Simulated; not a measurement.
# GdS2Rb, PBE0: a self-consistent calculation at fixed positions

Program: an electronic-structure code (development build), plane waves with its own PAW datasets. The cell is a known structure type with other elements put in, at an estimated volume. It was generated, and needn't be a real material.

## Input

Lengths are in Å, energies in eV and positions fractional. Keys for the starting density, mixing and convergence are left out.

```yaml
crystal:
  lattice:
    - [2.102823, 3.642192, 0.0]
    - [-2.102823, 3.642192, 0.0]
    - [0.0, -2.428128, 7.741991]
  atoms:
    - { symbol: Gd, position: [0.5, 0.5, 0.5], spin: 7.0 }
    - { symbol: S, position: [0.2321, 0.2321, 0.6963], spin: 0.0 }
    - { symbol: S, position: [0.7679, 0.7679, 0.3037], spin: 0.0 }
    - { symbol: Rb, position: [0.0, 0.0, 0.0], spin: 0.0 }
kpoints:
  mp_grid: { grid: [3, 3, 1], shift: [0, 0, 0] }
magnetization:
  spin_polarized: true
scf:
  occupations: { method: fermi_dirac }
hamiltonian:
  pseudopotentials: { kind: paw }
  xc: pbe0
basis:
  ecutwfc: 420
```

## Result

The hybrid ran on the mesh above. Its free energy and density were then corrected to a 5×5×3 mesh, by adding the change that a PBE run showed between the two meshes.

- Free energy: -14416.4034 eV per cell, -3604.1008 eV per atom (its zero depends on the PAW datasets)
- Valence electrons: 39
- k-points at the start of the run: 4
- Spin: collinear
- Total spin moment of the cell: about 7.0 μB

Electrons near each atom are the smooth valence density's integral over a sphere (radii in Å: Gd 1.40, S 1.32, Rb 1.40). The spheres may overlap, only waves up to 11 Å⁻¹ are summed, and the values aren't ionic charges. The spin moments are the program's own, from other spheres that don't overlap.

| Atom | Electrons | Spin moment, μB |
|---|---|---|
| Gd 1 | 15.49 | 7.00 |
| S 2 | 5.36 | -0.03 |
| S 3 | 5.36 | -0.03 |
| Rb 4 | 7.47 | 0.00 |

Long-wave Fourier components of the smooth valence density, as its integral over the cell times exp(-iG·r), in electrons:

| h k l | d, Å | Re | Im |
|---|---|---|---|
| 0 0 1 | 7.742 | -12.0 | 0.00 |
| 0 0 2 | 3.871 | 11.8 | 0.00 |
| 0 1 0 | 3.598 | -5.87 | 0.00 |
| 1 1 -1 | 3.598 | -5.87 | 0.00 |
| 1 0 0 | 3.598 | -5.87 | 0.00 |
| 1 1 0 | 3.475 | 9.89 | 0.00 |
| 0 1 -1 | 3.475 | 9.89 | 0.00 |
| 1 0 -1 | 3.475 | 9.89 | 0.00 |
| 0 1 1 | 3.085 | 20.0 | 0.00 |
| 1 0 1 | 3.085 | 20.0 | 0.00 |
| 1 1 -2 | 3.085 | 20.0 | 0.00 |
| 0 1 -2 | 2.866 | -3.39 | 0.00 |
| 1 1 1 | 2.866 | -3.39 | 0.00 |
| 1 0 -2 | 2.866 | -3.39 | 0.00 |

This state isn't known to be the ground state.
